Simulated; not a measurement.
# Si8Ho4, a composed functional: a self-consistent calculation at fixed positions

Program: an electronic-structure code (development build), plane waves with its own PAW datasets. The cell is a known structure type with other elements put in, then strained and with its atoms displaced. It was generated, and needn't be a real material.

## Input

Lengths are in Å, energies in eV and positions fractional. Keys for the starting density, mixing and convergence are left out.

```yaml
crystal:
  lattice:
    - [6.661035, -0.004845, -0.018372]
    - [-0.003007, 4.143959, -0.037721]
    - [-0.020454, -0.067653, 7.300129]
  atoms:
    - { symbol: Si, position: [0.219641, 0.255094, 0.123863] }
    - { symbol: Si, position: [0.312368, 0.756982, 0.62275] }
    - { symbol: Si, position: [0.699186, 0.24809, 0.378198] }
    - { symbol: Si, position: [0.781573, 0.764993, 0.874999] }
    - { symbol: Ho, position: [0.997646, 0.25901, 0.702858] }
    - { symbol: Ho, position: [0.512033, 0.765492, 0.193688] }
    - { symbol: Ho, position: [0.480732, 0.240258, 0.819236] }
    - { symbol: Ho, position: [0.009334, 0.733108, 0.304841] }
    - { symbol: Si, position: [0.345349, 0.230734, 0.448733] }
    - { symbol: Si, position: [0.146883, 0.751805, 0.933642] }
    - { symbol: Si, position: [0.826434, 0.237458, 0.071581] }
    - { symbol: Si, position: [0.642882, 0.733093, 0.555072] }
kpoints:
  mp_grid: { grid: [3, 4, 3], shift: [0.5, 0.0, 0.5] }
magnetization:
  spin_polarized: false
scf:
  occupations: { method: gaussian, width: 0.0136 }
  lower_state_search: "off"
hamiltonian:
  pseudopotentials: { kind: paw }
  xc: { exchange: { pbe: 0.23, rpbe: 0.77 }, correlation: pbe }
basis:
  ecutwfc: 420
```

## Result

- Free energy: -50410.4590 eV per cell, -4200.8716 eV per atom (its zero depends on the PAW datasets)
- Energy extrapolated to zero smearing: -50410.4512 eV per cell
- Valence electrons: 116
- k-points at the start of the run: 19
- Spin: not polarised

Electrons near each atom are the smooth valence density's integral over a sphere (radii in Å: Si 1.40, Ho 1.40). The spheres may overlap, only waves up to 11 Å⁻¹ are summed, and the values aren't ionic charges.

| Atom | Electrons |
|---|---|
| Si 1 | 3.56 |
| Si 2 | 3.79 |
| Si 3 | 3.72 |
| Si 4 | 3.61 |
| Ho 5 | 19.19 |
| Ho 6 | 19.27 |
| Ho 7 | 19.27 |
| Ho 8 | 19.18 |
| Si 9 | 3.63 |
| Si 10 | 3.56 |
| Si 11 | 3.55 |
| Si 12 | 3.69 |

Long-wave Fourier components of the smooth valence density, as its integral over the cell times exp(-iG·r), in electrons:

| h k l | d, Å | Re | Im |
|---|---|---|---|
| 0 0 1 | 7.299 | 2.37 | -0.31 |
| 1 0 0 | 6.661 | -1.23 | -1.47 |
| 1 0 -1 | 4.934 | -19.3 | -0.76 |
| 1 0 1 | 4.907 | -14.9 | 0.90 |
| 0 1 0 | 4.143 | 0.43 | -0.12 |
| 0 0 2 | 3.650 | -41.3 | 2.81 |
| 0 1 -1 | 3.632 | -48.0 | -1.99 |
| 0 1 1 | 3.575 | 51.4 | -1.65 |
| 1 -1 0 | 3.521 | -2.97 | 0.12 |
| 1 1 0 | 3.516 | -6.65 | -0.05 |
| 2 0 0 | 3.330 | 50.7 | -0.08 |
| 1 0 -2 | 3.208 | -3.82 | 0.87 |
| 1 0 2 | 3.193 | -2.66 | 0.51 |
| 1 1 -1 | 3.191 | -2.46 | 1.23 |

This state isn't known to be the ground state.
